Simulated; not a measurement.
# CdCl2, a composed functional: a self-consistent calculation at fixed positions

Program: an electronic-structure code (development build), plane waves with its own PAW datasets. The cell is strained, with displaced atoms. It was generated, and needn't be a real material.

## Input

Lengths are in Å, energies in eV and positions fractional. Keys for the starting density, mixing and convergence are left out.

```yaml
crystal:
  lattice:
    - [1.192221, -3.778233, -0.070831]
    - [0.103694, 2.059274, -3.31689]
    - [6.288323, 0.018149, -0.185868]
  atoms:
    - { symbol: Cd, position: [0.989487, 0.041854, 0.005116] }
    - { symbol: Cl, position: [0.457193, 0.742773, 0.743021] }
    - { symbol: Cl, position: [0.492689, 0.2515, 0.246007] }
kpoints:
  mp_grid: { grid: [6, 5, 3], shift: [0.0, 0.5, 0.5] }
magnetization:
  spin_polarized: false
scf:
  occupations: { method: fermi_dirac, width: 0.0348 }
  lower_state_search: "off"
hamiltonian:
  pseudopotentials: { kind: paw }
  xc: { exchange: r2scan, correlation: pbesol }
basis:
  ecutwfc: 500
```

## Result

- Free energy: -10454.1671 eV per cell, -3484.7224 eV per atom (its zero depends on the PAW datasets)
- Energy extrapolated to zero smearing: -10454.1671 eV per cell
- Valence electrons: 34
- k-points at the start of the run: 46
- Spin: not polarised

Electrons near each atom are the smooth valence density's integral over a sphere (radii in Å: Cd 1.40, Cl 1.28). The spheres may overlap, only waves up to 11 Å⁻¹ are summed, and the values aren't ionic charges.

| Atom | Electrons |
|---|---|
| Cd 1 | 18.48 |
| Cl 2 | 6.22 |
| Cl 3 | 6.23 |

Long-wave Fourier components of the smooth valence density, as its integral over the cell times exp(-iG·r), in electrons:

| h k l | d, Å | Re | Im |
|---|---|---|---|
| 0 0 1 | 5.837 | 17.4 | -0.54 |
| 1 0 1 | 3.411 | 15.4 | 0.68 |
| 1 -1 0 | 3.346 | 12.8 | 4.53 |
| 0 1 0 | 3.332 | 13.5 | -3.71 |
| 0 1 1 | 3.239 | 5.66 | -4.53 |
| 1 0 0 | 3.231 | 6.39 | -0.29 |
| 1 -1 1 | 3.108 | 5.87 | 2.76 |
| 0 0 2 | 2.918 | 6.50 | -1.32 |
| 1 -1 -1 | 2.734 | 17.8 | 5.10 |
| 1 0 2 | 2.724 | 18.4 | 1.36 |
| 0 1 -1 | 2.639 | 17.7 | -2.90 |
| 0 1 2 | 2.506 | 11.3 | -3.79 |
| 1 0 -1 | 2.466 | 10.9 | 1.06 |
| 1 -1 2 | 2.380 | 11.2 | 3.02 |

This state isn't known to be the ground state.
